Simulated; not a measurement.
# Ag2Be4, r2SCAN with spin-orbit coupling: a self-consistent calculation at fixed positions

Program: an electronic-structure code (development build), plane waves with its own PAW datasets. The cell matches entry 1509228 of the Crystallography Open Database, at 0.985 times its volume per atom.

## Input

Lengths are in Å, energies in eV and positions fractional. Keys for the starting density, mixing and convergence are left out.

```yaml
crystal:
  lattice:
    - [0.0, 3.127692, 3.127692]
    - [3.127692, 0.0, 3.127692]
    - [3.127692, 3.127692, 0.0]
  atoms:
    - { symbol: Ag, position: [0.0, 0.0, 0.0] }
    - { symbol: Ag, position: [0.25, 0.25, 0.25] }
    - { symbol: Be, position: [0.625, 0.625, 0.625] }
    - { symbol: Be, position: [0.125, 0.625, 0.625] }
    - { symbol: Be, position: [0.625, 0.625, 0.125] }
    - { symbol: Be, position: [0.625, 0.125, 0.625] }
kpoints:
  mp_grid: { grid: [5, 5, 5], shift: [0.0, 0.0, 0.0] }
magnetization:
  noncollinear: true
  spin_orbit: true
scf:
  occupations: { method: fermi_dirac }
hamiltonian:
  pseudopotentials: { kind: paw_fr }
  xc: r2scan
basis:
  ecutwfc: 500
```

## Result

- Free energy: -15565.5675 eV per cell, -2594.2612 eV per atom (its zero depends on the PAW datasets)
- Energy extrapolated to zero smearing: -15565.5429 eV per cell
- Valence electrons: 46
- k-points at the start of the run: 10
- Spin: spinor wavefunctions, with every site's spin moment under 0.01 μB

Electrons near each atom are the smooth valence density's integral over a sphere (radii in Å: Ag 1.40, Be 1.31). The spheres may overlap, only waves up to 11 Å⁻¹ are summed, and the values aren't ionic charges.

| Atom | Electrons |
|---|---|
| Ag 1 | 18.46 |
| Ag 2 | 18.46 |
| Be 3 | 2.26 |
| Be 4 | 2.26 |
| Be 5 | 2.26 |
| Be 6 | 2.26 |

Long-wave Fourier components of the smooth valence density, as its integral over the cell times exp(-iG·r), in electrons:

| h k l | d, Å | Re | Im |
|---|---|---|---|
| 0 0 1 | 3.611 | 12.9 | -12.9 |
| 0 1 0 | 3.611 | 12.9 | -12.9 |
| 1 0 0 | 3.611 | 12.9 | -12.9 |
| 1 1 1 | 3.611 | 12.9 | 12.9 |
| 0 1 -1 | 2.212 | 19.0 | 0.00 |
| 1 0 -1 | 2.212 | 19.0 | 0.00 |
| 1 1 2 | 2.212 | 19.0 | 0.00 |
| 1 2 1 | 2.212 | 19.0 | 0.00 |
| 1 -1 0 | 2.212 | 19.0 | 0.00 |
| 2 1 1 | 2.212 | 19.0 | 0.00 |
| 0 1 2 | 1.886 | 7.58 | 7.58 |
| 0 2 1 | 1.886 | 7.58 | 7.58 |
| 1 0 2 | 1.886 | 7.58 | 7.58 |
| 1 2 2 | 1.886 | 7.58 | -7.58 |

This state isn't known to be the ground state.
